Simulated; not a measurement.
# Ti2Os2, r2SCAN: a self-consistent calculation at fixed positions

Program: an electronic-structure code (development build), plane waves with its own PAW datasets. The cell is a slab in vacuum. It was generated, and needn't be a real material.

## Input

Lengths are in Å, energies in eV and positions fractional. Keys for the starting density, mixing and convergence are left out.

```yaml
crystal:
  lattice:
    - [3.080921, 0.0, 0.0]
    - [0.016644, 3.127013, 0.0]
    - [0.0, 0.0, 21.59995566]
  atoms:
    - { symbol: Ti, position: [0.524751, 0.484637, 0.39351933] }
    - { symbol: Ti, position: [0.554024, 0.497416, 0.53804379] }
    - { symbol: Os, position: [0.049318, 0.969461, 0.46357084] }
    - { symbol: Os, position: [0.085289, 0.001698, 0.60648067] }
kpoints:
  mp_grid: { grid: [6, 6, 1], shift: [0.0, 0.0, 0.0] }
magnetization:
  spin_polarized: false
scf:
  occupations: { method: gaussian, width: 0.0258 }
  lower_state_search: "off"
hamiltonian:
  pseudopotentials: { kind: paw }
  xc: r2scan
efield:
  axis: 3
  dipole_correction: true
  amplitude: -0.052
basis:
  ecutwfc: 500
```

## Result

- Free energy: -27802.6401 eV per cell, -6950.6600 eV per atom (its zero depends on the PAW datasets)
- Energy extrapolated to zero smearing: -27802.6391 eV per cell
- Valence electrons: 56
- k-points at the start of the run: 20
- Spin: not polarised

Electrons near each atom are the smooth valence density's integral over a sphere (radii in Å: Ti 1.40, Os 1.40). The spheres may overlap, only waves up to 11 Å⁻¹ are summed, and the values aren't ionic charges.

| Atom | Electrons |
|---|---|
| Ti 1 | 10.85 |
| Ti 2 | 11.23 |
| Os 3 | 14.94 |
| Os 4 | 14.69 |

Long-wave Fourier components of the smooth valence density, as its integral over the cell times exp(-iG·r), in electrons:

| h k l | d, Å | Re | Im |
|---|---|---|---|
| 0 0 1 | 21.600 | -48.6 | 1.69 |
| 0 0 2 | 10.800 | 30.1 | -2.29 |
| 0 0 3 | 7.200 | -8.75 | 1.29 |
| 0 0 4 | 5.400 | -6.91 | 0.90 |
| 0 0 5 | 4.320 | 12.7 | -3.10 |
| 0 0 6 | 3.600 | -9.49 | 4.20 |
| 0 1 0 | 3.127 | 3.85 | 0.91 |
| 0 1 1 | 3.095 | -3.25 | 5.30 |
| 0 1 -1 | 3.095 | -3.39 | -7.33 |
| 0 0 7 | 3.086 | 2.04 | -3.88 |
| 1 0 0 | 3.081 | 2.63 | -3.99 |
| 1 0 1 | 3.050 | -0.05 | 8.75 |
| 1 0 -1 | 3.050 | -4.71 | -2.37 |
| 0 1 2 | 3.004 | 1.74 | -7.10 |

This state isn't known to be the ground state.
